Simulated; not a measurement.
# Mn4O4, r2SCAN: a self-consistent calculation at fixed positions

Program: an electronic-structure code (development build), plane waves with its own PAW datasets. The cell is strained, with displaced atoms. It was generated, and needn't be a real material.

## Input

Lengths are in Å, energies in eV and positions fractional. Keys for the starting density, mixing and convergence are left out.

```yaml
crystal:
  lattice:
    - [-2.184531, -0.013013, 2.079905]
    - [2.31742, -4.326207, 2.23882]
    - [2.325918, 4.308678, 2.195265]
  atoms:
    - { symbol: Mn, position: [0.021268, 0.008661, 0.996367] }
    - { symbol: Mn, position: [0.014329, 0.486886, 0.491942] }
    - { symbol: Mn, position: [0.49407, 0.001387, 0.50659] }
    - { symbol: Mn, position: [0.511015, 0.499822, 0.000339] }
    - { symbol: O, position: [0.022734, 0.240691, 0.742082] }
    - { symbol: O, position: [0.009517, 0.773948, 0.257209] }
    - { symbol: O, position: [0.524591, 0.250262, 0.246907] }
    - { symbol: O, position: [0.507779, 0.753015, 0.743003] }
kpoints:
  mp_grid: { grid: [6, 4, 4], shift: [0.5, 0.5, 0.5] }
magnetization:
  spin_polarized: false
scf:
  occupations: { method: fermi_dirac, width: 0.0194 }
  lower_state_search: "off"
hamiltonian:
  pseudopotentials: { kind: paw }
  xc: r2scan
basis:
  ecutwfc: 500
```

## Result

- Free energy: -17882.3167 eV per cell, -2235.2896 eV per atom (its zero depends on the PAW datasets)
- Energy extrapolated to zero smearing: -17882.2964 eV per cell
- Valence electrons: 84
- k-points at the start of the run: 48
- Spin: not polarised

Electrons near each atom are the smooth valence density's integral over a sphere (radii in Å: Mn 1.40, O 0.95). The spheres may overlap, only waves up to 11 Å⁻¹ are summed, and the values aren't ionic charges.

| Atom | Electrons |
|---|---|
| Mn 1 | 14.41 |
| Mn 2 | 14.35 |
| Mn 3 | 14.51 |
| Mn 4 | 14.27 |
| O 5 | 5.70 |
| O 6 | 5.67 |
| O 7 | 5.69 |
| O 8 | 5.67 |

Long-wave Fourier components of the smooth valence density, as its integral over the cell times exp(-iG·r), in electrons:

| h k l | d, Å | Re | Im |
|---|---|---|---|
| 0 1 0 | 5.163 | 1.26 | -1.94 |
| 0 0 1 | 5.134 | -0.63 | 0.14 |
| 0 1 -1 | 4.317 | -0.02 | -0.94 |
| 0 1 1 | 3.207 | -0.20 | 1.04 |
| 1 0 0 | 3.013 | -0.09 | -2.00 |
| 1 0 -1 | 2.649 | -1.08 | 1.37 |
| 1 -1 0 | 2.640 | 0.78 | -0.25 |
| 0 2 -1 | 2.632 | -1.08 | -2.42 |
| 0 1 -2 | 2.620 | -0.41 | -0.10 |
| 0 2 0 | 2.582 | 21.8 | 1.30 |
| 0 0 2 | 2.567 | 21.6 | 0.01 |
| 1 1 0 | 2.566 | 0.66 | -2.71 |
| 1 0 1 | 2.551 | 0.46 | -0.06 |
| 1 1 -1 | 2.481 | 21.1 | -0.12 |

This state isn't known to be the ground state.
